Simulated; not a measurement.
# CaH2, a composed functional: a self-consistent calculation at fixed positions

Program: an electronic-structure code (development build), plane waves with its own PAW datasets. The cell is a known structure type with other elements put in, at an estimated volume, with no exact symmetry. It was generated, and needn't be a real material.

## Input

Lengths are in Å, energies in eV and positions fractional. Keys for the starting density, mixing and convergence are left out.

```yaml
crystal:
  lattice:
    - [0.00028844, 2.55774221, 2.5602762]
    - [2.55983745, -0.0012675, 2.56183315]
    - [2.55839932, 2.55786104, 0.00016961]
  atoms:
    - { symbol: Ca, position: [0.982435, 0.012424, 0.985016] }
    - { symbol: H, position: [0.261563, 0.2168, 0.303428] }
    - { symbol: H, position: [0.739483, 0.720817, 0.792867] }
kpoints:
  mp_grid: { grid: [6, 6, 6], shift: [0.0, 0.5, 0.0] }
magnetization:
  spin_polarized: false
scf:
  occupations: { method: fermi_dirac }
  lower_state_search: "off"
hamiltonian:
  pseudopotentials: { kind: paw }
  xc:
    exchange: { pbe: { weight: 1.0, kappa: 0.764, mu: 0.1848 } }
    correlation: lyp
basis:
  ecutwfc: 420
```

## Result

- Free energy: -1841.2387 eV per cell, -613.7462 eV per atom (its zero depends on the PAW datasets)
- Energy extrapolated to zero smearing: -1841.2385 eV per cell
- Valence electrons: 12
- k-points at the start of the run: 108
- Spin: not polarised

Electrons near each atom are the smooth valence density's integral over a sphere (radii in Å: Ca 1.40, H 0.66). The spheres may overlap, only waves up to 11 Å⁻¹ are summed, and the values aren't ionic charges.

| Atom | Electrons |
|---|---|
| Ca 1 | 8.63 |
| H 2 | 0.72 |
| H 3 | 0.72 |

Long-wave Fourier components of the smooth valence density, as the integral over the cell of the density times exp(-iG·r), in electrons:

| h k l | d, Å | Re | Im |
|---|---|---|---|
| 0 1 0 | 2.957 | 5.64 | -0.41 |
| 1 1 1 | 2.955 | 5.74 | 0.68 |
| 0 0 1 | 2.955 | 5.55 | 0.51 |
| 1 0 0 | 2.955 | 5.49 | 0.61 |
| 1 1 0 | 2.561 | 3.41 | -0.13 |
| 0 1 1 | 2.559 | 3.38 | 0.24 |
| 1 0 1 | 2.558 | 3.36 | 1.44 |
| 1 2 1 | 1.811 | 3.93 | 0.23 |
| 0 1 -1 | 1.810 | 3.79 | -0.10 |
| 1 -1 0 | 1.810 | 3.86 | 0.40 |
| 1 0 -1 | 1.810 | 3.90 | 0.31 |
| 2 1 1 | 1.810 | 3.84 | 0.62 |
| 1 1 2 | 1.809 | 3.78 | 0.32 |
| 1 2 0 | 1.545 | 2.17 | -0.08 |

This state isn't known to be the ground state.
